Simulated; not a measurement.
# Cu2Ca2O8, r2SCAN: a self-consistent calculation at fixed positions

Program: an electronic-structure code (development build), plane waves with its own PAW datasets. The cell is a known structure type with other elements put in, at an estimated volume. It was generated, and needn't be a real material.

## Input

Lengths are in Å, energies in eV and positions fractional. Keys for the starting density, mixing and convergence are left out.

```yaml
crystal:
  lattice:
    - [4.919402, 0.0, 0.0]
    - [0.567382, 6.093073, 0.0]
    - [-0.13358, -0.109025, 5.168886]
  atoms:
    - { symbol: Cu, position: [0.4977, 0.6621, 0.2458] }
    - { symbol: Cu, position: [0.5023, 0.3379, 0.7542] }
    - { symbol: Ca, position: [0.01607, 0.1769, 0.25208] }
    - { symbol: Ca, position: [0.98393, 0.8231, 0.74792] }
    - { symbol: O, position: [0.2526, 0.358, 0.4232] }
    - { symbol: O, position: [0.7474, 0.642, 0.5768] }
    - { symbol: O, position: [0.2178, 0.888, 0.4306] }
    - { symbol: O, position: [0.7822, 0.112, 0.5694] }
    - { symbol: O, position: [0.7388, 0.387, 0.0941] }
    - { symbol: O, position: [0.2612, 0.613, 0.9059] }
    - { symbol: O, position: [0.7763, 0.904, 0.0613] }
    - { symbol: O, position: [0.2237, 0.096, 0.9387] }
kpoints:
  mp_grid: { grid: [4, 3, 4], shift: [0.0, 0.5, 0.5] }
magnetization:
  spin_polarized: false
scf:
  occupations: { method: fermi_dirac }
  lower_state_search: "off"
hamiltonian:
  pseudopotentials: { kind: paw }
  xc: r2scan
basis:
  ecutwfc: 500
```

## Result

- Free energy: -21432.8751 eV per cell, -1786.0729 eV per atom (its zero depends on the PAW datasets)
- Energy extrapolated to zero smearing: -21432.5780 eV per cell
- Valence electrons: 106
- k-points at the start of the run: 24
- Spin: not polarised

Electrons near each atom are the smooth valence density's integral over a sphere (radii in Å: Cu 1.40, Ca 1.40, O 0.95). The spheres may overlap, only waves up to 11 Å⁻¹ are summed, and the values aren't ionic charges.

| Atom | Electrons |
|---|---|
| Cu 1 | 18.20 |
| Cu 2 | 18.20 |
| Ca 3 | 9.76 |
| Ca 4 | 9.76 |
| O 5 | 5.47 |
| O 6 | 5.47 |
| O 7 | 5.44 |
| O 8 | 5.44 |
| O 9 | 5.49 |
| O 10 | 5.49 |
| O 11 | 5.40 |
| O 12 | 5.40 |

Long-wave Fourier components of the smooth valence density, as its integral over the cell times exp(-iG·r), in electrons:

| h k l | d, Å | Re | Im |
|---|---|---|---|
| 0 1 0 | 6.092 | -8.58 | 0.00 |
| 0 0 1 | 5.169 | 0.28 | 0.00 |
| 1 0 0 | 4.897 | -15.1 | 0.00 |
| 1 1 0 | 4.001 | 24.9 | 0.00 |
| 0 1 -1 | 3.983 | -12.6 | 0.00 |
| 0 1 1 | 3.901 | 11.5 | 0.00 |
| 1 -1 0 | 3.656 | 26.7 | 0.00 |
| 1 0 -1 | 3.598 | -0.42 | 0.00 |
| 1 0 1 | 3.513 | -2.93 | 0.00 |
| 1 1 -1 | 3.216 | 38.1 | 0.00 |
| 1 1 1 | 3.114 | -33.8 | 0.00 |
| 0 2 0 | 3.046 | -15.9 | 0.00 |
| 1 -1 -1 | 2.992 | -32.5 | 0.00 |
| 1 -1 1 | 2.978 | 31.0 | 0.00 |

This state isn't known to be the ground state.
